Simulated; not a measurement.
# GeTe2Zr2, r2SCAN: a self-consistent calculation at fixed positions

Program: an electronic-structure code (development build), plane waves with its own PAW datasets. The cell is a crystal's, with a point defect. It was generated, and needn't be a real material.

## Input

Lengths are in Å, energies in eV and positions fractional. Keys for the starting density, mixing and convergence are left out.

```yaml
crystal:
  lattice:
    - [3.8714, 0.001512, 0.008244]
    - [0.001512, 4.065466, 0.00928]
    - [0.018337, 0.020641, 8.660346]
  atoms:
    - { symbol: Ge, position: [0.942488, 0.963906, 0.006048] }
    - { symbol: Te, position: [0.977225, 0.457612, 0.62085] }
    - { symbol: Te, position: [0.517451, 0.945183, 0.374289] }
    - { symbol: Zr, position: [0.023373, 0.495231, 0.251188] }
    - { symbol: Zr, position: [0.471801, 0.010127, 0.752417] }
kpoints:
  mp_grid: { grid: [5, 5, 2], shift: [0.5, 0.5, 0.5] }
magnetization:
  spin_polarized: false
scf:
  occupations: { method: fermi_dirac }
  lower_state_search: "off"
hamiltonian:
  pseudopotentials: { kind: paw }
  xc: r2scan
basis:
  ecutwfc: 500
```

## Result

- Free energy: -26685.1667 eV per cell, -5337.0333 eV per atom (its zero depends on the PAW datasets)
- Energy extrapolated to zero smearing: -26685.1265 eV per cell
- Valence electrons: 70
- k-points at the start of the run: 25
- Spin: not polarised

Electrons near each atom are the smooth valence density's integral over a sphere (radii in Å: Ge 1.40, Te 1.40, Zr 1.40). The spheres may overlap, only waves up to 11 Å⁻¹ are summed, and the values aren't ionic charges.

| Atom | Electrons |
|---|---|
| Ge 1 | 12.78 |
| Te 2 | 14.24 |
| Te 3 | 14.25 |
| Zr 4 | 9.85 |
| Zr 5 | 9.84 |

Long-wave Fourier components of the smooth valence density, as its integral over the cell times exp(-iG·r), in electrons:

| h k l | d, Å | Re | Im |
|---|---|---|---|
| 0 0 1 | 8.660 | -7.78 | -0.83 |
| 0 0 2 | 4.330 | -4.17 | -0.49 |
| 0 1 0 | 4.065 | 10.8 | 2.69 |
| 1 0 0 | 3.871 | 10.4 | 4.37 |
| 0 1 1 | 3.687 | 16.1 | 1.20 |
| 0 1 -1 | 3.674 | 6.03 | 2.63 |
| 1 0 1 | 3.540 | 9.68 | 2.66 |
| 1 0 -1 | 3.529 | 9.42 | 0.99 |
| 0 1 2 | 2.971 | 3.22 | 19.6 |
| 0 1 -2 | 2.957 | 14.1 | -14.5 |
| 1 0 2 | 2.892 | 9.79 | -13.6 |
| 0 0 3 | 2.887 | 21.9 | -0.48 |
| 1 0 -2 | 2.880 | 8.60 | 23.9 |
| 1 1 0 | 2.805 | -19.7 | -0.40 |

This state isn't known to be the ground state.
